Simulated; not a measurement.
# PtSnHfAl2B2O6, r2SCAN: a self-consistent calculation at fixed positions

Program: an electronic-structure code (development build), plane waves with its own PAW datasets. The cell is a stack of two films. It was generated, and needn't be a real material.

## Input

Lengths are in Å, energies in eV and positions fractional. Keys for the starting density, mixing and convergence are left out.

```yaml
crystal:
  lattice:
    - [4.673555, 0.099954, -0.04745]
    - [1.902907, -3.947676, 0.018662]
    - [-0.079099, -0.079528, 8.073846]
  atoms:
    - { symbol: Pt, position: [0.920531, 0.312524, 0.30293] }
    - { symbol: Sn, position: [0.255168, 0.641502, 0.097019] }
    - { symbol: Hf, position: [0.592684, 0.971212, 0.202029] }
    - { symbol: Al, position: [0.454196, 0.421904, 0.5548] }
    - { symbol: Al, position: [0.84501, 0.723736, 0.808985] }
    - { symbol: B, position: [0.136742, 0.080893, 0.676728] }
    - { symbol: B, position: [0.530245, 0.383291, 0.932325] }
    - { symbol: O, position: [0.212441, 0.19295, 0.517559] }
    - { symbol: O, position: [0.139895, 0.759658, 0.681861] }
    - { symbol: O, position: [0.064366, 0.263623, 0.837612] }
    - { symbol: O, position: [0.670151, 0.658587, 0.585361] }
    - { symbol: O, position: [0.529256, 0.692939, 0.932661] }
    - { symbol: O, position: [0.607577, 0.188298, 0.778595] }
kpoints:
  mp_grid: { grid: [4, 5, 3], shift: [0.5, 0.0, 0.0] }
magnetization:
  spin_polarized: false
scf:
  occupations: { method: cold, width: 0.0561 }
  lower_state_search: "off"
hamiltonian:
  pseudopotentials: { kind: paw }
  xc: r2scan
basis:
  ecutwfc: 500
```

## Result

- Free energy: -39115.4463 eV per cell, -3008.8805 eV per atom (its zero depends on the PAW datasets)
- Energy extrapolated to zero smearing: -39115.4463 eV per cell
- Valence electrons: 106
- k-points at the start of the run: 30
- Spin: not polarised

Electrons near each atom are the smooth valence density's integral over a sphere (radii in Å: Pt 1.40, Sn 1.40, Hf 1.40, Al 1.40, B 1.15, O 0.95). The spheres may overlap, only waves up to 11 Å⁻¹ are summed, and the values aren't ionic charges.

| Atom | Electrons |
|---|---|
| Pt 1 | 17.04 |
| Sn 2 | 12.99 |
| Hf 3 | 23.96 |
| Al 4 | 3.41 |
| Al 5 | 3.77 |
| B 6 | 4.38 |
| B 7 | 4.45 |
| O 8 | 5.91 |
| O 9 | 6.03 |
| O 10 | 5.86 |
| O 11 | 5.76 |
| O 12 | 6.07 |
| O 13 | 5.92 |

Long-wave Fourier components of the smooth valence density, as its integral over the cell times exp(-iG·r), in electrons:

| h k l | d, Å | Re | Im |
|---|---|---|---|
| 0 0 1 | 8.072 | 8.30 | -17.9 |
| 1 0 0 | 4.252 | -8.86 | 5.15 |
| 0 0 2 | 4.036 | -23.5 | -12.3 |
| 0 1 0 | 3.987 | 6.37 | -2.96 |
| 1 0 -1 | 3.803 | -24.0 | -7.98 |
| 1 1 0 | 3.800 | -10.1 | -7.89 |
| 1 0 1 | 3.722 | -1.69 | 3.00 |
| 0 1 1 | 3.602 | -2.01 | 0.23 |
| 0 1 -1 | 3.548 | 2.76 | 19.9 |
| 1 1 -1 | 3.445 | 4.73 | -1.79 |
| 1 1 1 | 3.431 | 5.02 | 24.1 |
| 1 0 -2 | 2.966 | 5.78 | -27.5 |
| 1 0 2 | 2.890 | -7.01 | -3.77 |
| 0 1 2 | 2.864 | 5.48 | 2.41 |

This state isn't known to be the ground state.
